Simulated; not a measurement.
# Ho2Se2, PBE: a self-consistent calculation at fixed positions

Program: an electronic-structure code (development build), plane waves with its own PAW datasets. The cell matches entry 9008648 of the Crystallography Open Database, at 0.974 times its volume per atom.

## Input

Lengths are in Å, energies in eV and positions fractional. Keys for the starting density, mixing and convergence are left out.

```yaml
crystal:
  lattice:
    - [0.0, 2.81505374, 2.81505374]
    - [2.81505374, 0.0, 2.81505374]
    - [5.63010748, 5.63010748, 0.0]
  atoms:
    - { symbol: Ho, position: [0.0, 0.0, 0.0], spin: 4.0 }
    - { symbol: Ho, position: [0.0, 0.0, 0.5], spin: -4.0 }
    - { symbol: Se, position: [0.5, 0.5, 0.25] }
    - { symbol: Se, position: [0.5, 0.5, 0.75] }
kpoints:
  mp_grid: { grid: [6, 6, 3], shift: [0.0, 0.0, 0.5] }
magnetization:
  spin_polarized: true
scf:
  occupations: { method: methfessel_paxton, width: 0.0311 }
hamiltonian:
  pseudopotentials: { kind: paw }
  xc: pbe
basis:
  ecutwfc: 420
```

## Result

- Free energy: -33584.2347 eV per cell, -8396.0587 eV per atom (its zero depends on the PAW datasets)
- Energy extrapolated to zero smearing: -33584.2345 eV per cell
- Valence electrons: 74
- k-points at the start of the run: 56 (the crystal's symmetry wasn't imposed)
- Spin: collinear
- Total spin moment of the cell: about 0.0 μB

Electrons near each atom are the smooth valence density's integral over a sphere (radii in Å: Ho 1.40, Se 1.40). The spheres may overlap, only waves up to 11 Å⁻¹ are summed, and the values aren't ionic charges. The spin moments are the program's own, from other spheres that don't overlap.

| Atom | Electrons | Spin moment, μB |
|---|---|---|
| Ho 1 | 19.04 | 3.38 |
| Ho 2 | 19.04 | -3.38 |
| Se 3 | 15.27 | 0.00 |
| Se 4 | 15.27 | 0.00 |

Long-wave Fourier components of the smooth valence density, as its integral over the cell times exp(-iG·r), in electrons:

| h k l | d, Å | Re | Im |
|---|---|---|---|
| 0 0 2 | 3.251 | 5.61 | 0.00 |
| 0 1 0 | 3.251 | 5.60 | 0.00 |
| 1 0 0 | 3.251 | 5.60 | 0.00 |
| 1 1 2 | 3.251 | 5.60 | 0.00 |
| 0 1 2 | 2.815 | 46.9 | 0.00 |
| 1 0 2 | 2.815 | 46.9 | 0.00 |
| 1 1 0 | 2.815 | 46.9 | 0.00 |
| 0 1 -2 | 1.990 | 34.2 | 0.00 |
| 1 0 -2 | 1.990 | 34.2 | 0.00 |
| 1 1 4 | 1.990 | 34.2 | 0.00 |
| 1 -1 0 | 1.990 | 34.2 | 0.00 |
| 1 2 2 | 1.990 | 34.1 | 0.00 |
| 2 1 2 | 1.990 | 34.1 | 0.00 |
| 0 1 4 | 1.698 | 2.06 | 0.00 |

This state isn't known to be the ground state. An open f shell has many self-consistent states, and a run often ends in a higher one.
